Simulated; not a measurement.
# Li8Ge8, PBE: a self-consistent calculation at fixed positions

Program: an electronic-structure code (development build), plane waves with its own PAW datasets. The cell is a known structure type with other elements put in, at an estimated volume. It was generated, and needn't be a real material.

## Input

Lengths are in Å, energies in eV and positions fractional. Keys for the starting density, mixing and convergence are left out.

```yaml
crystal:
  lattice:
    - [5.654243, 0.0, 0.0]
    - [0.0, 5.117139, 0.0]
    - [0.845558, 0.0, 9.276884]
  atoms:
    - { symbol: Li, position: [0.906, 0.402, 0.329] }
    - { symbol: Li, position: [0.594, 0.902, 0.171] }
    - { symbol: Li, position: [0.094, 0.598, 0.671] }
    - { symbol: Li, position: [0.406, 0.098, 0.829] }
    - { symbol: Li, position: [0.187, 0.669, 0.045] }
    - { symbol: Li, position: [0.313, 0.169, 0.455] }
    - { symbol: Li, position: [0.813, 0.331, 0.955] }
    - { symbol: Li, position: [0.687, 0.831, 0.545] }
    - { symbol: Ge, position: [0.005, 0.9143, 0.2992] }
    - { symbol: Ge, position: [0.495, 0.4143, 0.2008] }
    - { symbol: Ge, position: [0.995, 0.0857, 0.7008] }
    - { symbol: Ge, position: [0.505, 0.5857, 0.7992] }
    - { symbol: Ge, position: [0.188, 0.1626, 0.1011] }
    - { symbol: Ge, position: [0.312, 0.6626, 0.3989] }
    - { symbol: Ge, position: [0.812, 0.8374, 0.8989] }
    - { symbol: Ge, position: [0.688, 0.3374, 0.6011] }
kpoints:
  mp_grid: { grid: [3, 4, 2], shift: [0.5, 0.0, 0.5] }
magnetization:
  spin_polarized: false
scf:
  occupations: { method: fermi_dirac }
  lower_state_search: "off"
hamiltonian:
  pseudopotentials: { kind: paw }
  xc: pbe
basis:
  ecutwfc: 420
```

## Result

- Free energy: -35998.8840 eV per cell, -2249.9303 eV per atom (its zero depends on the PAW datasets)
- Energy extrapolated to zero smearing: -35998.7635 eV per cell
- Valence electrons: 136
- k-points at the start of the run: 9
- Spin: not polarised

Electrons near each atom are the smooth valence density's integral over a sphere (radii in Å: Li 1.40, Ge 1.40). The spheres may overlap, only waves up to 11 Å⁻¹ are summed, and the values aren't ionic charges.

| Atom | Electrons |
|---|---|
| Li 1 | 2.79 |
| Li 2 | 2.79 |
| Li 3 | 2.79 |
| Li 4 | 2.79 |
| Li 5 | 2.81 |
| Li 6 | 2.81 |
| Li 7 | 2.81 |
| Li 8 | 2.81 |
| Ge 9 | 13.02 |
| Ge 10 | 13.02 |
| Ge 11 | 13.02 |
| Ge 12 | 13.02 |
| Ge 13 | 13.02 |
| Ge 14 | 13.02 |
| Ge 15 | 13.02 |
| Ge 16 | 13.02 |

Long-wave Fourier components of the smooth valence density, as its integral over the cell times exp(-iG·r), in electrons:

| h k l | d, Å | Re | Im |
|---|---|---|---|
| 1 0 1 | 5.020 | -25.7 | 0.00 |
| 0 0 2 | 4.638 | -21.6 | 0.00 |
| 1 0 -1 | 4.631 | 24.8 | 0.00 |
| 0 1 1 | 4.481 | 6.64 | 0.00 |
| 0 1 -1 | 4.481 | 6.64 | 0.00 |
| 1 1 0 | 3.787 | 38.6 | 0.00 |
| 1 -1 0 | 3.787 | 38.6 | 0.00 |
| 1 1 1 | 3.583 | -12.2 | 0.00 |
| 1 -1 1 | 3.583 | 12.2 | 0.00 |
| 0 1 2 | 3.437 | -38.6 | 0.00 |
| 0 1 -2 | 3.437 | 38.6 | 0.00 |
| 1 1 -1 | 3.433 | -31.3 | 0.00 |
| 1 -1 -1 | 3.433 | 31.3 | 0.00 |
| 1 1 2 | 3.025 | -36.1 | 0.00 |

This state isn't known to be the ground state.
